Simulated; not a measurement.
# PrO2, PBE +U with spin-orbit coupling: a self-consistent calculation at fixed positions

Program: an electronic-structure code (development build), plane waves with its own PAW datasets. The cell is a known structure type with other elements put in, at an estimated volume, with no exact symmetry. It was generated, and needn't be a real material.

## Input

Lengths are in Å, energies in eV and positions fractional. Keys for the starting density, mixing and convergence are left out.

```yaml
crystal:
  lattice:
    - [0.0, 2.65877314, 2.65877314]
    - [2.65877314, 0.0, 2.65877314]
    - [2.65877314, 2.65877314, 0.0]
  atoms:
    - { symbol: Pr, position: [0.010228488, 0.011336639, 0.000327762] }
    - { symbol: O, position: [0.248150448, 0.258211912, 0.243019952] }
    - { symbol: O, position: [0.742164266, 0.734908507, 0.770523908] }
kpoints:
  mp_grid: { grid: [6, 6, 6], shift: [0.0, 0.0, 0.0] }
magnetization:
  noncollinear: true
  spin_orbit: true
scf:
  occupations: { method: fermi_dirac }
hamiltonian:
  pseudopotentials: { kind: paw_fr }
  xc: pbe
  hubbard:
    projectors: all-electron-ortho-atomic
    sites: [{ species: Pr, l: f, u_eff: 6.9 }]
basis:
  ecutwfc: 420
```

## Result

- Free energy: -8076.4756 eV per cell, -2692.1585 eV per atom (its zero depends on the PAW datasets)
- Energy extrapolated to zero smearing: -8076.4427 eV per cell
- Valence electrons: 25
- k-points at the start of the run: 112
- Spin: spinor wavefunctions, with every site's spin moment under 0.01 μB

Electrons near each atom are the smooth valence density's integral over a sphere (radii in Å: Pr 1.40, O 0.95). The spheres may overlap, only waves up to 11 Å⁻¹ are summed, and the values aren't ionic charges.

| Atom | Electrons |
|---|---|
| Pr 1 | 10.64 |
| O 2 | 5.73 |
| O 3 | 5.73 |

Eigenvalues of the Hubbard occupation matrices (spin and orbital together):

- Pr 1 4f: 0.02 0.02 0.02 0.02 0.02 0.02 0.02 0.02 0.03 0.03 0.08 0.08 0.82 0.82

Long-wave Fourier components of the smooth valence density, as its integral over the cell times exp(-iG·r), in electrons:

| h k l | d, Å | Re | Im |
|---|---|---|---|
| 0 0 1 | 3.070 | 6.55 | -0.05 |
| 0 1 0 | 3.070 | 5.08 | -0.42 |
| 1 0 0 | 3.070 | 5.58 | -0.37 |
| 1 1 1 | 3.070 | 5.76 | -0.78 |
| 0 1 1 | 2.659 | -3.75 | -0.16 |
| 1 0 1 | 2.659 | -3.74 | -0.20 |
| 1 1 0 | 2.659 | -3.74 | -1.06 |
| 0 1 -1 | 1.880 | 7.34 | 0.23 |
| 1 0 -1 | 1.880 | 7.36 | 0.29 |
| 1 1 2 | 1.880 | 7.37 | -0.44 |
| 1 2 1 | 1.880 | 7.37 | -0.21 |
| 1 -1 0 | 1.880 | 7.42 | 0.06 |
| 2 1 1 | 1.880 | 7.38 | -0.15 |
| 0 1 2 | 1.603 | 0.41 | -0.04 |

This state isn't known to be the ground state. An open f shell has many self-consistent states, and a run often ends in a higher one.
